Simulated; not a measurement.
# Tb2Hg2, r2SCAN: a self-consistent calculation at fixed positions

Program: an electronic-structure code (development build), plane waves with its own PAW datasets. The cell is a known structure type with other elements put in, at an estimated volume. It was generated, and needn't be a real material.

## Input

Lengths are in Å, energies in eV and positions fractional. Keys for the starting density, mixing and convergence are left out.

```yaml
crystal:
  lattice:
    - [3.66421105, 3.66421105, 0.0]
    - [3.66421105, -3.66421105, 0.0]
    - [0.0, 0.0, 3.66421105]
  atoms:
    - { symbol: Tb, position: [0.0, 0.0, 0.0] }
    - { symbol: Tb, position: [0.5, 0.5, 0.0] }
    - { symbol: Hg, position: [0.0, 0.5, 0.5] }
    - { symbol: Hg, position: [0.5, 0.0, 0.5] }
kpoints:
  mp_grid: { grid: [4, 4, 5], shift: [0.5, 0.5, 0.5] }
magnetization:
  spin_polarized: true
scf:
  occupations: { method: fermi_dirac }
hamiltonian:
  pseudopotentials: { kind: paw }
  xc: r2scan
basis:
  ecutwfc: 500
```

## Result

- Free energy: -47571.7630 eV per cell, -11892.9407 eV per atom (its zero depends on the PAW datasets)
- Energy extrapolated to zero smearing: -47571.6760 eV per cell
- Valence electrons: 78
- k-points at the start of the run: 40 (the crystal's symmetry wasn't imposed)
- Spin: collinear
- Total spin moment of the cell: about 12.5 μB

Electrons near each atom are the smooth valence density's integral over a sphere (radii in Å: Tb 1.40, Hg 1.40). The spheres may overlap, only waves up to 11 Å⁻¹ are summed, and the values aren't ionic charges. The spin moments are the program's own, from other spheres that don't overlap.

| Atom | Electrons | Spin moment, μB |
|---|---|---|
| Tb 1 | 16.70 | 6.03 |
| Tb 2 | 16.70 | 6.03 |
| Hg 3 | 18.76 | 0.03 |
| Hg 4 | 18.76 | 0.02 |

Long-wave Fourier components of the smooth valence density, as its integral over the cell times exp(-iG·r), in electrons:

| h k l | d, Å | Re | Im |
|---|---|---|---|
| 0 0 1 | 3.664 | -2.65 | 0.00 |
| 1 1 0 | 3.664 | -2.66 | 0.00 |
| 1 -1 0 | 3.664 | -2.66 | 0.00 |
| 0 2 0 | 2.591 | 42.0 | 0.00 |
| 1 1 1 | 2.591 | 42.0 | 0.00 |
| 1 1 -1 | 2.591 | 42.0 | 0.00 |
| 1 -1 1 | 2.591 | 42.0 | 0.00 |
| 1 -1 -1 | 2.591 | 42.0 | 0.00 |
| 2 0 0 | 2.591 | 42.0 | 0.00 |
| 0 2 1 | 2.115 | -0.14 | 0.00 |
| 0 2 -1 | 2.115 | -0.14 | 0.00 |
| 2 0 1 | 2.115 | -0.14 | 0.00 |
| 2 0 -1 | 2.115 | -0.14 | 0.00 |
| 0 0 2 | 1.832 | 26.7 | 0.00 |

This state isn't known to be the ground state. An open f shell has many self-consistent states, and a run often ends in a higher one.
